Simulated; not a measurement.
# Pd3Cm, r2SCAN with spin-orbit coupling: a self-consistent calculation at fixed positions

Program: an electronic-structure code (development build), plane waves with its own PAW datasets. The cell is a known structure type with other elements put in, at an estimated volume. It was generated, and needn't be a real material.

## Input

Lengths are in Å, energies in eV and positions fractional. Keys for the starting density, mixing and convergence are left out.

```yaml
crystal:
  lattice:
    - [4.14615, 0.0, 0.0]
    - [0.0, 4.14615, 0.0]
    - [0.0, 0.0, 4.14615]
  atoms:
    - { symbol: Pd, position: [0.0, 0.5, 0.5], spin: 1, spin_axis: [0.87233, 0.4345, 0.22417] }
    - { symbol: Pd, position: [0.5, 0.0, 0.5], spin: 1, spin_axis: [0.87233, 0.4345, 0.22417] }
    - { symbol: Pd, position: [0.5, 0.5, 0.0], spin: 1, spin_axis: [0.87233, 0.4345, 0.22417] }
    - { symbol: Cm, position: [0.0, 0.0, 0.0], spin: 7, spin_axis: [0.87233, 0.4345, 0.22417] }
kpoints:
  mp_grid: { grid: [4, 4, 4], shift: [0.5, 0.5, 0.5] }
magnetization:
  noncollinear: true
  spin_orbit: true
scf:
  occupations: { method: fermi_dirac }
hamiltonian:
  pseudopotentials: { kind: paw_fr }
  xc: r2scan
basis:
  ecutwfc: 500
```

## Result

- Free energy: -37113.2047 eV per cell, -9278.3012 eV per atom (its zero depends on the PAW datasets)
- Energy extrapolated to zero smearing: -37113.1536 eV per cell
- Valence electrons: 72
- k-points at the start of the run: 32
- Spin: spinor wavefunctions
- Total spin moment of the cell: about (6.2, 3.1, 1.6) μB

Electrons near each atom are the smooth valence density's integral over a sphere (radii in Å: Pd 1.40, Cm 1.40). The spheres may overlap, only waves up to 11 Å⁻¹ are summed, and the values aren't ionic charges. The spin moments are the program's own, under a smooth weight round each atom that overlaps its neighbours', so an atom can show some of a neighbour's spin and they needn't add up to the total.

| Atom | Electrons | Spin moment (x, y, z), μB |
|---|---|---|
| Pd 1 | 17.35 | 0.04, 0.02, 0.01 |
| Pd 2 | 17.35 | 0.04, 0.02, 0.01 |
| Pd 3 | 17.35 | 0.04, 0.02, 0.01 |
| Cm 4 | 15.46 | 5.29, 2.63, 1.36 |

Long-wave Fourier components of the smooth valence density, as its integral over the cell times exp(-iG·r), in electrons:

| h k l | d, Å | Re | Im |
|---|---|---|---|
| 0 0 1 | 4.146 | -1.79 | 0.00 |
| 0 1 0 | 4.146 | -1.79 | 0.00 |
| 1 0 0 | 4.146 | -1.79 | 0.00 |
| 0 1 1 | 2.932 | -2.13 | 0.00 |
| 0 1 -1 | 2.932 | -2.13 | 0.00 |
| 1 0 1 | 2.932 | -2.13 | 0.00 |
| 1 0 -1 | 2.932 | -2.13 | 0.00 |
| 1 1 0 | 2.932 | -2.13 | 0.00 |
| 1 -1 0 | 2.932 | -2.13 | 0.00 |
| 1 1 1 | 2.394 | 35.4 | 0.00 |
| 1 1 -1 | 2.394 | 35.4 | 0.00 |
| 1 -1 1 | 2.394 | 35.4 | 0.00 |
| 1 -1 -1 | 2.394 | 35.4 | 0.00 |
| 0 0 2 | 2.073 | 29.2 | 0.00 |

This state isn't known to be the ground state. An open f shell has many self-consistent states, and a run often ends in a higher one.
